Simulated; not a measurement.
# CeRbSe2As, r2SCAN: a self-consistent calculation at fixed positions

Program: an electronic-structure code (development build), plane waves with its own PAW datasets. The cell is a crystal's, with a point defect. It was generated, and needn't be a real material.

## Input

Lengths are in Å, energies in eV and positions fractional. Keys for the starting density, mixing and convergence are left out.

```yaml
crystal:
  lattice:
    - [4.899825, -0.00029, -0.021022]
    - [-2.450164, 4.134247, 0.020813]
    - [-2.488161, 1.399777, 8.670669]
  atoms:
    - { symbol: Ce, position: [0.973897, 0.983688, 0.010768] }
    - { symbol: Rb, position: [0.514661, 0.520013, 0.51218] }
    - { symbol: Se, position: [0.24669, 0.73322, 0.804486] }
    - { symbol: Se, position: [0.717105, 0.26671, 0.204893] }
    - { symbol: As, position: [0.601086, 0.286399, 0.848901] }
kpoints:
  mp_grid: { grid: [4, 5, 2], shift: [0.0, 0.5, 0.5] }
magnetization:
  spin_polarized: false
scf:
  occupations: { method: fermi_dirac }
  lower_state_search: standard
hamiltonian:
  pseudopotentials: { kind: paw }
  xc: r2scan
basis:
  ecutwfc: 500
```

## Result

- Free energy: -25693.3756 eV per cell, -5138.6751 eV per atom (its zero depends on the PAW datasets)
- Energy extrapolated to zero smearing: -25693.2956 eV per cell
- Valence electrons: 68
- k-points at the start of the run: 20
- Spin: not polarised

Electrons near each atom are the smooth valence density's integral over a sphere (radii in Å: Ce 1.40, Rb 1.40, Se 1.40, As 1.40). The spheres may overlap, only waves up to 11 Å⁻¹ are summed, and the values aren't ionic charges.

| Atom | Electrons |
|---|---|
| Ce 1 | 9.22 |
| Rb 2 | 7.48 |
| Se 3 | 15.04 |
| Se 4 | 14.96 |
| As 5 | 14.18 |

Long-wave Fourier components of the smooth valence density, as its integral over the cell times exp(-iG·r), in electrons:

| h k l | d, Å | Re | Im |
|---|---|---|---|
| 0 0 1 | 8.656 | 20.1 | 11.1 |
| 0 0 2 | 4.328 | -12.4 | 10.9 |
| 1 -1 -1 | 4.168 | -13.6 | -2.80 |
| 1 0 0 | 4.157 | -11.1 | 8.66 |
| 0 1 0 | 4.080 | -4.38 | -10.4 |
| 1 0 -1 | 4.015 | -12.5 | 9.73 |
| 1 -1 0 | 3.998 | -17.4 | -13.0 |
| 0 1 1 | 3.945 | -5.10 | -9.03 |
| 1 -1 -2 | 3.552 | 24.1 | 13.3 |
| 1 0 1 | 3.527 | 22.1 | -1.78 |
| 0 1 -1 | 3.479 | 22.1 | -3.00 |
| 1 0 -2 | 3.281 | -2.32 | 5.27 |
| 1 -1 1 | 3.257 | -5.16 | -9.68 |
| 0 1 2 | 3.242 | 0.05 | 2.86 |

This state isn't known to be the ground state.
